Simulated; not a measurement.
# O8Mo2Ni2, r2SCAN +U: a self-consistent calculation at fixed positions

Program: an electronic-structure code (development build), plane waves with its own PAW datasets. The cell is a known structure type with other elements put in, then strained and with its atoms displaced. It was generated, and needn't be a real material.

## Input

Lengths are in Å, energies in eV and positions fractional. Keys for the starting density, mixing and convergence are left out.

```yaml
crystal:
  lattice:
    - [4.782475, -0.005347, -0.016306]
    - [-0.224617, 4.976252, 0.046448]
    - [-0.947808, 0.121712, 5.900824]
  atoms:
    - { symbol: O, position: [0.778376, 0.556604, 0.379855] }
    - { symbol: O, position: [0.222913, 0.441819, 0.605507] }
    - { symbol: Mo, position: [0.044831, 0.252383, 0.323474] }
    - { symbol: Mo, position: [0.955833, 0.743006, 0.675272] }
    - { symbol: O, position: [0.243042, 0.954622, 0.41976] }
    - { symbol: O, position: [0.7903, 0.064893, 0.612951] }
    - { symbol: Ni, position: [0.484529, 0.243493, 0.858877] }
    - { symbol: Ni, position: [0.523193, 0.738486, 0.156689] }
    - { symbol: O, position: [0.266414, 0.427182, 0.154927] }
    - { symbol: O, position: [0.753505, 0.570211, 0.85769] }
    - { symbol: O, position: [0.738206, 0.104054, 0.114434] }
    - { symbol: O, position: [0.258616, 0.909434, 0.88069] }
kpoints:
  mp_grid: { grid: [4, 4, 3], shift: [0.5, 0.5, 0.5] }
magnetization:
  spin_polarized: false
scf:
  occupations: { method: gaussian, width: 0.1083 }
  lower_state_search: "off"
hamiltonian:
  pseudopotentials: { kind: paw }
  xc: r2scan
  hubbard:
    projectors: all-electron-ortho-atomic
    sites: [{ species: Ni, l: d, u_eff: 5.94 }]
basis:
  ecutwfc: 500
```

## Result

- Free energy: -26168.8724 eV per cell, -2180.7394 eV per atom (its zero depends on the PAW datasets)
- Energy extrapolated to zero smearing: -26168.8724 eV per cell
- Valence electrons: 112
- k-points at the start of the run: 24
- Spin: not polarised

Electrons near each atom are the smooth valence density's integral over a sphere (radii in Å: O 0.95, Mo 1.40, Ni 1.38). The spheres may overlap, only waves up to 11 Å⁻¹ are summed, and the values aren't ionic charges.

| Atom | Electrons |
|---|---|
| O 1 | 5.74 |
| O 2 | 5.72 |
| Mo 3 | 13.59 |
| Mo 4 | 13.54 |
| O 5 | 5.67 |
| O 6 | 5.67 |
| Ni 7 | 17.63 |
| Ni 8 | 17.64 |
| O 9 | 5.78 |
| O 10 | 5.76 |
| O 11 | 5.74 |
| O 12 | 5.71 |

Eigenvalues of the Hubbard occupation matrices (for one spin):

- Ni 7 3d: 0.23 0.98 0.99 0.99 1.00
- Ni 8 3d: 0.23 0.98 0.99 0.99 1.00

Long-wave Fourier components of the smooth valence density, as the integral over the cell of the density times exp(-iG·r), in electrons:

| h k l | d, Å | Re | Im |
|---|---|---|---|
| 0 0 1 | 5.896 | 6.44 | -0.57 |
| 0 1 0 | 4.974 | -1.95 | -1.18 |
| 1 0 0 | 4.715 | -8.92 | 0.53 |
| 1 0 -1 | 4.010 | -26.7 | -0.24 |
| 0 1 1 | 3.859 | 4.57 | 1.58 |
| 0 1 -1 | 3.748 | -4.25 | -3.63 |
| 1 -1 0 | 3.494 | 6.57 | -0.96 |
| 1 0 1 | 3.424 | -28.7 | 3.55 |
| 1 1 0 | 3.354 | -7.23 | -0.85 |
| 1 -1 -1 | 3.209 | -37.0 | 0.88 |
| 1 1 -1 | 3.041 | 33.9 | 1.52 |
| 0 0 2 | 2.948 | -14.0 | 0.45 |
| 1 -1 1 | 2.837 | 32.3 | -3.76 |
| 1 1 1 | 2.804 | -28.8 | 1.62 |

This state isn't known to be the ground state. Spin polarisation was switched off, and a magnetic state may lie much lower.
